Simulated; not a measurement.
# S2O8Mn2, a composed functional: a self-consistent calculation at fixed positions

Program: an electronic-structure code (development build), plane waves with its own PAW datasets. The cell matches entry 1538523 of the Crystallography Open Database, at 0.964 times its volume per atom.

## Input

Lengths are in Å, energies in eV and positions fractional. Keys for the starting density, mixing and convergence are left out.

```yaml
crystal:
  lattice:
    - [2.60143274, 3.97401326, 0.0]
    - [2.60143274, -3.97401326, 0.0]
    - [0.0, 0.0, -6.76461417]
  atoms:
    - { symbol: S, position: [0.35, 0.65, 0.75] }
    - { symbol: S, position: [0.65, 0.35, 0.25] }
    - { symbol: O, position: [0.25, 0.75, 0.942] }
    - { symbol: O, position: [0.75, 0.25, 0.442] }
    - { symbol: O, position: [0.75, 0.25, 0.058] }
    - { symbol: O, position: [0.25, 0.75, 0.558] }
    - { symbol: Mn, position: [0.0, 0.0, 0.0] }
    - { symbol: Mn, position: [0.0, 0.0, 0.5] }
    - { symbol: O, position: [0.719, 0.781, 0.75] }
    - { symbol: O, position: [0.281, 0.219, 0.25] }
    - { symbol: O, position: [0.781, 0.719, 0.25] }
    - { symbol: O, position: [0.219, 0.281, 0.75] }
kpoints:
  mp_grid: { grid: [4, 4, 3], shift: [0.0, 0.0, 0.5] }
magnetization:
  spin_polarized: false
scf:
  occupations: { method: fermi_dirac }
  lower_state_search: "off"
hamiltonian:
  pseudopotentials: { kind: paw }
  xc: { exchange: rpbe, correlation: lyp }
basis:
  ecutwfc: 420
```

## Result

- Free energy: -14172.4740 eV per cell, -1181.0395 eV per atom (its zero depends on the PAW datasets)
- Energy extrapolated to zero smearing: -14172.2489 eV per cell
- Valence electrons: 90
- k-points at the start of the run: 14
- Spin: not polarised

Electrons near each atom are the smooth valence density's integral over a sphere (radii in Å: S 1.32, O 0.95, Mn 1.40). The spheres may overlap, only waves up to 11 Å⁻¹ are summed, and the values aren't ionic charges.

| Atom | Electrons |
|---|---|
| S 1 | 8.57 |
| S 2 | 8.57 |
| O 3 | 5.88 |
| O 4 | 5.88 |
| O 5 | 5.88 |
| O 6 | 5.88 |
| Mn 7 | 14.48 |
| Mn 8 | 14.48 |
| O 9 | 5.80 |
| O 10 | 5.80 |
| O 11 | 5.80 |
| O 12 | 5.80 |

Long-wave Fourier components of the smooth valence density, as its integral over the cell times exp(-iG·r), in electrons:

| h k l | d, Å | Re | Im |
|---|---|---|---|
| 0 1 0 | 4.353 | 20.2 | 0.00 |
| 1 0 0 | 4.353 | 20.2 | 0.00 |
| 1 -1 0 | 3.974 | 19.9 | 0.00 |
| 0 1 1 | 3.661 | -11.8 | 0.00 |
| 0 1 -1 | 3.661 | 11.8 | 0.00 |
| 1 0 1 | 3.661 | 11.8 | 0.00 |
| 1 0 -1 | 3.661 | -11.8 | 0.00 |
| 1 -1 1 | 3.426 | -12.3 | 0.00 |
| 1 -1 -1 | 3.426 | 12.3 | 0.00 |
| 0 0 2 | 3.382 | 11.9 | 0.00 |
| 0 1 2 | 2.671 | 21.4 | 0.00 |
| 0 1 -2 | 2.671 | 21.4 | 0.00 |
| 1 0 2 | 2.671 | 21.4 | 0.00 |
| 1 0 -2 | 2.671 | 21.4 | 0.00 |

This state isn't known to be the ground state.
